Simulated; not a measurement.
# PEr, PBE: a self-consistent calculation at fixed positions

Program: an electronic-structure code (development build), plane waves with its own PAW datasets. The cell is a known structure type with other elements put in, then strained and with its atoms displaced. It was generated, and needn't be a real material.

## Input

Lengths are in Å, energies in eV and positions fractional. Keys for the starting density, mixing and convergence are left out.

```yaml
crystal:
  lattice:
    - [0.019115, 2.700592, 2.868336]
    - [2.991304, -0.031245, 2.918697]
    - [3.016743, 2.776393, -0.056685]
  atoms:
    - { symbol: P, position: [0.537726, 0.466677, 0.464545] }
    - { symbol: Er, position: [0.978885, 0.03176, 0.042512] }
kpoints:
  mp_grid: { grid: [6, 5, 5], shift: [0.5, 0.5, 0.5] }
magnetization:
  spin_polarized: false
scf:
  occupations: { method: fermi_dirac }
  lower_state_search: "off"
hamiltonian:
  pseudopotentials: { kind: paw }
  xc: pbe
basis:
  ecutwfc: 420
```

## Result

- Free energy: -12844.0191 eV per cell, -6422.0095 eV per atom (its zero depends on the PAW datasets)
- Energy extrapolated to zero smearing: -12843.7507 eV per cell
- Valence electrons: 27
- k-points at the start of the run: 75
- Spin: not polarised

Electrons near each atom are the smooth valence density's integral over a sphere (radii in Å: P 1.39, Er 1.40). The spheres may overlap, only waves up to 11 Å⁻¹ are summed, and the values aren't ionic charges.

| Atom | Electrons |
|---|---|
| P 1 | 4.55 |
| Er 2 | 19.99 |

Long-wave Fourier components of the smooth valence density, as its integral over the cell times exp(-iG·r), in electrons:

| h k l | d, Å | Re | Im |
|---|---|---|---|
| 0 0 1 | 3.394 | 12.8 | -4.67 |
| 0 1 0 | 3.354 | 13.0 | -3.57 |
| 1 1 1 | 3.302 | 12.3 | -5.51 |
| 1 0 0 | 3.272 | 13.0 | 2.56 |
| 0 1 1 | 2.994 | 14.6 | -5.72 |
| 1 1 0 | 2.920 | 16.0 | -1.00 |
| 1 0 1 | 2.752 | 15.0 | -1.84 |
| 1 0 -1 | 2.092 | 10.3 | 4.00 |
| 1 2 1 | 2.089 | 9.63 | -5.30 |
| 1 1 2 | 2.042 | 8.93 | -5.78 |
| 0 1 -1 | 2.042 | 10.8 | 0.70 |
| 1 -1 0 | 2.011 | 9.97 | 3.24 |
| 2 1 1 | 1.966 | 10.1 | -2.01 |
| 0 1 2 | 1.802 | 6.71 | -6.05 |

This state isn't known to be the ground state.
